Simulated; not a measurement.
# Cr2Al2B2, a composed functional: a self-consistent calculation at fixed positions

Program: an electronic-structure code (development build), plane waves with its own PAW datasets. The cell is a known structure type with other elements put in, then strained and with its atoms displaced. It was generated, and needn't be a real material.

## Input

Lengths are in Å, energies in eV and positions fractional. Keys for the starting density, mixing and convergence are left out.

```yaml
crystal:
  lattice:
    - [3.072014, -0.08333, 0.014178]
    - [1.717348, -6.748, 0.409546]
    - [-0.013713, 0.178868, -2.89536]
  atoms:
    - { symbol: Cr, position: [0.326349, 0.20249, 0.695761] }
    - { symbol: Cr, position: [0.61964, 0.803825, 0.188449] }
    - { symbol: Al, position: [0.248128, 0.613128, 0.678031] }
    - { symbol: Al, position: [0.807928, 0.398309, 0.288513] }
    - { symbol: B, position: [0.953764, 0.044047, 0.231672] }
    - { symbol: B, position: [0.946317, 0.965367, 0.726856] }
kpoints:
  mp_grid: { grid: [6, 3, 6], shift: [0.5, 0.5, 0.5] }
magnetization:
  spin_polarized: false
scf:
  occupations: { method: fermi_dirac }
  lower_state_search: "off"
hamiltonian:
  pseudopotentials: { kind: paw }
  xc: { exchange: pbe, correlation: lyp }
basis:
  ecutwfc: 420
```

## Result

- Free energy: -8142.7385 eV per cell, -1357.1231 eV per atom (its zero depends on the PAW datasets)
- Energy extrapolated to zero smearing: -8142.6868 eV per cell
- Valence electrons: 40
- k-points at the start of the run: 54
- Spin: not polarised

Electrons near each atom are the smooth valence density's integral over a sphere (radii in Å: Cr 1.40, Al 1.40, B 1.15). The spheres may overlap, only waves up to 11 Å⁻¹ are summed, and the values aren't ionic charges.

| Atom | Electrons |
|---|---|
| Cr 1 | 14.04 |
| Cr 2 | 14.01 |
| Al 3 | 2.94 |
| Al 4 | 2.98 |
| B 5 | 3.70 |
| B 6 | 3.68 |

Long-wave Fourier components of the smooth valence density, as its integral over the cell times exp(-iG·r), in electrons:

| h k l | d, Å | Re | Im |
|---|---|---|---|
| 0 1 0 | 6.662 | 9.52 | -0.19 |
| 0 2 0 | 3.331 | -12.9 | 0.44 |
| 1 1 0 | 3.026 | -14.6 | -2.03 |
| 1 0 0 | 2.956 | -8.22 | -1.06 |
| 0 0 1 | 2.879 | -0.03 | 0.10 |
| 0 1 -1 | 2.768 | -14.3 | 6.17 |
| 1 2 0 | 2.590 | 1.71 | 0.73 |
| 0 1 1 | 2.534 | 14.3 | 5.34 |
| 1 -1 0 | 2.464 | 10.9 | 2.55 |
| 0 2 -1 | 2.322 | -7.90 | 3.52 |
| 0 3 0 | 2.220 | -10.6 | 0.59 |
| 1 1 -1 | 2.120 | 4.47 | -0.80 |
| 1 0 1 | 2.086 | 9.13 | 5.49 |
| 1 3 0 | 2.067 | 13.7 | 1.68 |

This state isn't known to be the ground state.
